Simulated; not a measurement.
# Tl2Ag2K4, a composed functional: a self-consistent calculation at fixed positions

Program: an electronic-structure code (development build), plane waves with its own PAW datasets. The cell is a known structure type with other elements put in, then strained and with its atoms displaced. It was generated, and needn't be a real material.

## Input

Lengths are in Å, energies in eV and positions fractional. Keys for the starting density, mixing and convergence are left out.

```yaml
crystal:
  lattice:
    - [5.181229, 4.171262, -0.03218]
    - [5.195019, -4.18864, 0.054406]
    - [-0.013323, 0.065404, -6.318494]
  atoms:
    - { symbol: Tl, position: [0.241034, 0.747948, 0.760411] }
    - { symbol: Tl, position: [0.758247, 0.249193, 0.249479] }
    - { symbol: Ag, position: [0.494982, 0.506257, 0.998321] }
    - { symbol: Ag, position: [0.50805, 0.514426, 0.518972] }
    - { symbol: K, position: [0.688599, 0.975518, 0.728467] }
    - { symbol: K, position: [0.303406, 0.036594, 0.25125] }
    - { symbol: K, position: [0.958873, 0.680566, 0.260002] }
    - { symbol: K, position: [0.014675, 0.315479, 0.772157] }
kpoints:
  mp_grid: { grid: [3, 3, 3], shift: [0.5, 0.5, 0.5] }
magnetization:
  spin_polarized: false
scf:
  occupations: { method: fermi_dirac, width: 0.104 }
  lower_state_search: "off"
hamiltonian:
  pseudopotentials: { kind: paw }
  xc: { exchange: { pbe: 0.54, slater: 0.46 }, correlation: lyp }
basis:
  ecutwfc: 420
```

## Result

- Free energy: -43542.5770 eV per cell, -5442.8221 eV per atom (its zero depends on the PAW datasets)
- Energy extrapolated to zero smearing: -43542.4886 eV per cell
- Valence electrons: 100
- k-points at the start of the run: 14
- Spin: not polarised

Electrons near each atom are the smooth valence density's integral over a sphere (radii in Å: Tl 1.40, Ag 1.40, K 1.40). The spheres may overlap, only waves up to 11 Å⁻¹ are summed, and the values aren't ionic charges.

| Atom | Electrons |
|---|---|
| Tl 1 | 11.42 |
| Tl 2 | 11.37 |
| Ag 3 | 18.08 |
| Ag 4 | 18.08 |
| K 5 | 7.83 |
| K 6 | 7.83 |
| K 7 | 7.83 |
| K 8 | 7.84 |

Long-wave Fourier components of the smooth valence density, as its integral over the cell times exp(-iG·r), in electrons:

| h k l | d, Å | Re | Im |
|---|---|---|---|
| 0 1 0 | 6.520 | -26.0 | 1.61 |
| 1 0 0 | 6.499 | -23.8 | 1.46 |
| 0 0 1 | 6.317 | 0.39 | 2.07 |
| 1 1 0 | 5.188 | 38.1 | -2.87 |
| 0 1 -1 | 4.580 | 8.70 | 0.45 |
| 1 0 1 | 4.561 | 9.90 | -5.00 |
| 1 0 -1 | 4.500 | -8.25 | -0.71 |
| 0 1 1 | 4.495 | -11.2 | -3.52 |
| 1 -1 0 | 4.179 | 6.88 | 1.45 |
| 1 1 -1 | 4.018 | 2.31 | -2.74 |
| 1 1 1 | 4.001 | -0.01 | 3.35 |
| 1 -1 1 | 3.519 | -21.7 | 1.18 |
| 1 -1 -1 | 3.453 | 20.5 | 0.43 |
| 0 2 0 | 3.260 | 14.3 | -4.65 |

This state isn't known to be the ground state.
